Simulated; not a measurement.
# Au4Si4K2, r2SCAN: a self-consistent calculation at fixed positions

Program: an electronic-structure code (development build), plane waves with its own PAW datasets. The cell is a slab in vacuum. It was generated, and needn't be a real material.

## Input

Lengths are in Å, energies in eV and positions fractional. Keys for the starting density, mixing and convergence are left out.

```yaml
crystal:
  lattice:
    - [4.371496, 0.0, 0.0]
    - [0.791432, 4.36288, 0.0]
    - [0.0, 0.0, 27.84746897]
  atoms:
    - { symbol: Au, position: [0.206416, 0.266994, 0.6947658] }
    - { symbol: Au, position: [0.812224, 0.876759, 0.48140635] }
    - { symbol: Au, position: [0.791368, 0.824746, 0.69240821] }
    - { symbol: Au, position: [0.201335, 0.229851, 0.48083076] }
    - { symbol: Si, position: [0.321188, 0.738326, 0.45383668] }
    - { symbol: Si, position: [0.651592, 0.353832, 0.66188033] }
    - { symbol: Si, position: [0.673918, 0.337009, 0.50992009] }
    - { symbol: Si, position: [0.3211, 0.716184, 0.3052342] }
    - { symbol: K, position: [0.209235, 0.820942, 0.58235217] }
    - { symbol: K, position: [0.823583, 0.186705, 0.37564007] }
kpoints:
  mp_grid: { grid: [4, 4, 1], shift: [0.0, 0.0, 0.0] }
magnetization:
  spin_polarized: false
scf:
  occupations: { method: fermi_dirac, width: 0.0858 }
  lower_state_search: "off"
hamiltonian:
  pseudopotentials: { kind: paw }
  xc: r2scan
efield:
  axis: 3
  dipole_correction: true
  amplitude: -0.049
basis:
  ecutwfc: 500
```

## Result

- Free energy: -58290.1552 eV per cell, -5829.0155 eV per atom (its zero depends on the PAW datasets)
- Energy extrapolated to zero smearing: -58290.0621 eV per cell
- Valence electrons: 110
- k-points at the start of the run: 10
- Spin: not polarised

Electrons near each atom are the smooth valence density's integral over a sphere (radii in Å: Au 1.40, Si 1.40, K 1.40). The spheres may overlap, only waves up to 11 Å⁻¹ are summed, and the values aren't ionic charges.

| Atom | Electrons |
|---|---|
| Au 1 | 17.96 |
| Au 2 | 18.41 |
| Au 3 | 17.90 |
| Au 4 | 18.40 |
| Si 5 | 3.81 |
| Si 6 | 3.60 |
| Si 7 | 3.94 |
| Si 8 | 2.57 |
| K 9 | 7.84 |
| K 10 | 7.84 |

Long-wave Fourier components of the smooth valence density, as its integral over the cell times exp(-iG·r), in electrons:

| h k l | d, Å | Re | Im |
|---|---|---|---|
| 0 0 1 | 27.848 | -75.8 | 27.9 |
| 0 0 2 | 13.924 | 14.6 | -13.6 |
| 0 0 3 | 9.283 | 4.20 | -27.6 |
| 0 0 4 | 6.962 | 27.3 | 44.6 |
| 0 0 5 | 5.569 | -54.2 | -19.9 |
| 0 0 6 | 4.641 | 37.7 | -9.09 |
| 0 1 0 | 4.363 | 19.9 | -5.45 |
| 0 1 1 | 4.310 | -18.5 | 5.98 |
| 0 1 -1 | 4.310 | -14.1 | 1.62 |
| 1 0 0 | 4.301 | 18.4 | -0.90 |
| 1 0 1 | 4.251 | -10.0 | 5.95 |
| 1 0 -1 | 4.251 | -16.5 | -3.62 |
| 0 1 2 | 4.163 | 16.4 | -0.08 |
| 0 1 -2 | 4.163 | 2.10 | -1.11 |

This state isn't known to be the ground state.
